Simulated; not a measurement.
# S4CdMg2, PBE: a self-consistent calculation at fixed positions

Program: an electronic-structure code (development build), plane waves with its own PAW datasets. The cell is a known structure type with other elements put in, at an estimated volume. It was generated, and needn't be a real material.

## Input

Lengths are in Å, energies in eV and positions fractional. Keys for the starting density, mixing and convergence are left out.

```yaml
crystal:
  lattice:
    - [0.0, 5.667111, 0.0]
    - [5.667111, 0.0, 0.0]
    - [2.833556, 2.833556, -5.255625]
  atoms:
    - { symbol: S, position: [0.37, 0.38, 0.74] }
    - { symbol: S, position: [0.62, 0.11, 0.26] }
    - { symbol: S, position: [0.89, 0.88, 0.74] }
    - { symbol: S, position: [0.12, 0.63, 0.26] }
    - { symbol: Cd, position: [0.5, 0.5, 0.0] }
    - { symbol: Mg, position: [0.75, 0.25, 0.5] }
    - { symbol: Mg, position: [0.0, 0.0, 0.0] }
kpoints:
  mp_grid: { grid: [4, 4, 4], shift: [0.0, 0.0, 0.5] }
magnetization:
  spin_polarized: false
scf:
  occupations: { method: fermi_dirac }
  lower_state_search: "off"
hamiltonian:
  pseudopotentials: { kind: paw }
  xc: pbe
basis:
  ecutwfc: 420
```

## Result

- Free energy: -15714.2204 eV per cell, -2244.8886 eV per atom (its zero depends on the PAW datasets)
- Energy extrapolated to zero smearing: -15714.0949 eV per cell
- Valence electrons: 64
- k-points at the start of the run: 12
- Spin: not polarised

Electrons near each atom are the smooth valence density's integral over a sphere (radii in Å: S 1.32, Cd 1.40, Mg 1.40). The spheres may overlap, only waves up to 11 Å⁻¹ are summed, and the values aren't ionic charges.

| Atom | Electrons |
|---|---|
| S 1 | 5.29 |
| S 2 | 5.29 |
| S 3 | 5.29 |
| S 4 | 5.29 |
| Cd 5 | 18.87 |
| Mg 6 | 9.22 |
| Mg 7 | 9.22 |

Long-wave Fourier components of the smooth valence density, as its integral over the cell times exp(-iG·r), in electrons:

| h k l | d, Å | Re | Im |
|---|---|---|---|
| 0 0 1 | 5.256 | 16.0 | 0.00 |
| 0 1 0 | 4.988 | -8.10 | -8.01 |
| 1 0 0 | 4.988 | -8.10 | 8.01 |
| 0 1 1 | 4.988 | -8.10 | 8.01 |
| 1 0 1 | 4.988 | -8.10 | -8.01 |
| 1 1 1 | 4.007 | 15.6 | 0.00 |
| 1 -1 0 | 4.007 | 15.6 | 0.00 |
| 1 1 0 | 3.187 | 28.5 | 11.7 |
| 1 1 2 | 3.187 | 28.5 | -11.7 |
| 1 -1 1 | 3.187 | 28.5 | 11.7 |
| 1 -1 -1 | 3.187 | 28.5 | -11.7 |
| 0 1 2 | 2.980 | -6.54 | -7.27 |
| 0 1 -1 | 2.980 | -6.54 | 7.27 |
| 1 0 2 | 2.980 | -6.54 | 7.27 |

This state isn't known to be the ground state.
